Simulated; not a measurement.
# Cs3Si4, r2SCAN with spin-orbit coupling: a self-consistent calculation at fixed positions

Program: an electronic-structure code (development build), plane waves with its own PAW datasets. The cell is a known structure type with other elements put in, at an estimated volume. It was generated, and needn't be a real material.

## Input

Lengths are in Å, energies in eV and positions fractional. Keys for the starting density, mixing and convergence are left out.

```yaml
crystal:
  lattice:
    - [0.0, 0.0, 4.389086]
    - [4.439638, 0.0, 0.0]
    - [2.219819, 9.679184, -2.194543]
  atoms:
    - { symbol: Cs, position: [0.1861, 0.8139, 0.3722] }
    - { symbol: Cs, position: [0.8139, 0.1861, 0.6278] }
    - { symbol: Si, position: [0.3607, 0.6393, 0.7214] }
    - { symbol: Si, position: [0.6393, 0.3607, 0.2786] }
    - { symbol: Cs, position: [0.5, 0.0, 0.0] }
    - { symbol: Si, position: [0.9351, 0.5649, 0.8702] }
    - { symbol: Si, position: [0.0649, 0.4351, 0.1298] }
kpoints:
  mp_grid: { grid: [4, 4, 2], shift: [0.0, 0.5, 0.0] }
magnetization:
  noncollinear: true
  spin_orbit: true
scf:
  occupations: { method: fermi_dirac }
hamiltonian:
  pseudopotentials: { kind: paw_fr }
  xc: r2scan
basis:
  ecutwfc: 500
```

## Result

- Free energy: -19570.0439 eV per cell, -2795.7206 eV per atom (its zero depends on the PAW datasets)
- Energy extrapolated to zero smearing: -19569.9738 eV per cell
- Valence electrons: 43
- k-points at the start of the run: 16
- Spin: spinor wavefunctions, with every site's spin moment under 0.01 μB

Electrons near each atom are the smooth valence density's integral over a sphere (radii in Å: Cs 1.40, Si 1.40). The spheres may overlap, only waves up to 11 Å⁻¹ are summed, and the values aren't ionic charges.

| Atom | Electrons |
|---|---|
| Cs 1 | 6.77 |
| Cs 2 | 6.77 |
| Si 3 | 3.13 |
| Si 4 | 3.13 |
| Cs 5 | 6.79 |
| Si 6 | 3.20 |
| Si 7 | 3.20 |

Long-wave Fourier components of the smooth valence density, as its integral over the cell times exp(-iG·r), in electrons:

| h k l | d, Å | Re | Im |
|---|---|---|---|
| 0 0 1 | 9.679 | 0.58 | 0.00 |
| 0 0 2 | 4.840 | 0.23 | 0.00 |
| 0 1 0 | 4.327 | 2.34 | 0.00 |
| 0 1 1 | 4.327 | 2.34 | 0.00 |
| 0 1 2 | 3.658 | -1.73 | 0.00 |
| 0 1 -1 | 3.658 | -1.73 | 0.00 |
| 1 0 1 | 3.629 | -7.56 | 0.00 |
| 1 0 -2 | 3.629 | -7.56 | 0.00 |
| 0 0 3 | 3.226 | 7.89 | 0.00 |
| 1 1 0 | 3.121 | 3.31 | 0.00 |
| 1 -1 -1 | 3.121 | 3.31 | 0.00 |
| 1 1 1 | 2.971 | -8.90 | 0.00 |
| 1 1 -1 | 2.971 | -8.90 | 0.00 |
| 1 -1 0 | 2.971 | -8.90 | 0.00 |

A later search on this cell and these settings reached a state 9.6 meV per atom lower, so the state above isn't the ground state.
